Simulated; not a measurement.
# Pt3V, PBE0: a self-consistent calculation at fixed positions

Program: an electronic-structure code (development build), plane waves with its own PAW datasets. The cell is a known structure type with other elements put in, then strained and with its atoms displaced. It was generated, and needn't be a real material.

## Input

Lengths are in Å, energies in eV and positions fractional. Keys for the starting density, mixing and convergence are left out.

```yaml
crystal:
  lattice:
    - [0.018253, 3.90006, -0.034158]
    - [3.902361, 0.018253, -0.040597]
    - [2.001706, 1.993989, -3.974947]
  atoms:
    - { symbol: Pt, position: [0.806926, 0.318479, 0.544273] }
    - { symbol: Pt, position: [0.252243, 0.719046, 0.484135] }
    - { symbol: Pt, position: [0.511068, 0.398434, 0.013548] }
    - { symbol: V, position: [0.954552, 0.954298, 0.983774], spin: 2.0 }
kpoints:
  mp_grid: { grid: [5, 5, 5], shift: [0, 0, 0] }
magnetization:
  spin_polarized: true
scf:
  occupations: { method: fermi_dirac }
hamiltonian:
  pseudopotentials: { kind: paw }
  xc: pbe0
basis:
  ecutwfc: 420
```

## Result

- Free energy: -40475.8817 eV per cell, -10118.9704 eV per atom (its zero depends on the PAW datasets)
- Energy extrapolated to zero smearing: -40475.8739 eV per cell
- Valence electrons: 67
- k-points at the start of the run: 63
- Spin: collinear
- Total spin moment of the cell: about 1.3 μB

Electrons near each atom are the smooth valence density's integral over a sphere (radii in Å: Pt 1.40, V 1.40). The spheres may overlap, only waves up to 11 Å⁻¹ are summed, and the values aren't ionic charges. The spin moments are the program's own, from other spheres that don't overlap.

| Atom | Electrons | Spin moment, μB |
|---|---|---|
| Pt 1 | 17.86 | -0.19 |
| Pt 2 | 17.58 | -0.19 |
| Pt 3 | 17.52 | -0.18 |
| V 4 | 12.44 | 1.66 |

Long-wave Fourier components of the smooth valence density, as its integral over the cell times exp(-iG·r), in electrons:

| h k l | d, Å | Re | Im |
|---|---|---|---|
| 0 0 1 | 3.937 | -3.02 | 2.20 |
| 0 1 1 | 3.525 | 9.64 | -5.51 |
| 1 0 1 | 3.519 | -12.1 | 7.83 |
| 1 0 0 | 3.470 | 0.64 | 2.69 |
| 0 1 0 | 3.467 | -8.51 | -3.85 |
| 1 1 1 | 2.771 | 0.48 | 15.6 |
| 1 -1 0 | 2.746 | -4.33 | -5.09 |
| 1 1 2 | 2.295 | 21.0 | 2.93 |
| 1 -1 -1 | 2.255 | 27.3 | -4.89 |
| 1 -1 1 | 2.249 | 26.9 | -7.23 |
| 1 1 0 | 2.237 | 24.8 | 3.55 |
| 0 1 2 | 2.199 | -10.3 | 2.34 |
| 1 0 2 | 2.195 | 5.61 | 1.96 |
| 1 0 -1 | 2.160 | -0.96 | 1.02 |

This state isn't known to be the ground state.
